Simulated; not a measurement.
# Mn2Sn2, PBE: a self-consistent calculation at fixed positions

Program: an electronic-structure code (development build), plane waves with its own PAW datasets. The cell is a known structure type with other elements put in, then strained and with its atoms displaced. It was generated, and needn't be a real material.

## Input

Lengths are in Å, energies in eV and positions fractional. Keys for the starting density, mixing and convergence are left out.

```yaml
crystal:
  lattice:
    - [1.910138, 3.454333, -0.026026]
    - [-2.006537, 3.509989, 0.044771]
    - [-0.09939, 0.015194, 5.492293]
  atoms:
    - { symbol: Mn, position: [0.005173, 0.996983, 0.98657] }
    - { symbol: Mn, position: [0.994773, 0.019517, 0.496976] }
    - { symbol: Sn, position: [0.312131, 0.354604, 0.26397] }
    - { symbol: Sn, position: [0.671561, 0.658206, 0.741909] }
kpoints:
  mp_grid: { grid: [5, 5, 4], shift: [0.5, 0.5, 0.0] }
magnetization:
  spin_polarized: false
scf:
  occupations: { method: fermi_dirac }
  lower_state_search: "off"
hamiltonian:
  pseudopotentials: { kind: paw }
  xc: pbe
basis:
  ecutwfc: 420
```

## Result

- Free energy: -19843.9486 eV per cell, -4960.9872 eV per atom (its zero depends on the PAW datasets)
- Energy extrapolated to zero smearing: -19843.8059 eV per cell
- Valence electrons: 58
- k-points at the start of the run: 51
- Spin: not polarised

Electrons near each atom are the smooth valence density's integral over a sphere (radii in Å: Mn 1.40, Sn 1.40). The spheres may overlap, only waves up to 11 Å⁻¹ are summed, and the values aren't ionic charges.

| Atom | Electrons |
|---|---|
| Mn 1 | 14.51 |
| Mn 2 | 14.66 |
| Sn 3 | 12.41 |
| Sn 4 | 12.45 |

Long-wave Fourier components of the smooth valence density, as its integral over the cell times exp(-iG·r), in electrons:

| h k l | d, Å | Re | Im |
|---|---|---|---|
| 0 0 1 | 5.490 | -1.66 | 0.90 |
| 1 1 0 | 3.481 | 13.6 | -1.29 |
| 0 1 0 | 3.453 | 11.9 | -0.75 |
| 1 0 0 | 3.372 | 14.6 | -0.39 |
| 0 1 1 | 2.969 | -12.4 | 2.90 |
| 1 1 1 | 2.946 | 14.4 | 1.37 |
| 1 1 -1 | 2.934 | -13.3 | -0.28 |
| 1 0 -1 | 2.911 | 14.6 | -0.31 |
| 0 1 -1 | 2.879 | 13.4 | 0.49 |
| 1 0 1 | 2.837 | -13.5 | -0.43 |
| 0 0 2 | 2.745 | 4.44 | 2.59 |
| 0 1 2 | 2.185 | 24.1 | 0.23 |
| 1 1 2 | 2.160 | 20.1 | 0.71 |
| 1 0 -2 | 2.159 | 19.3 | -1.35 |

This state isn't known to be the ground state.
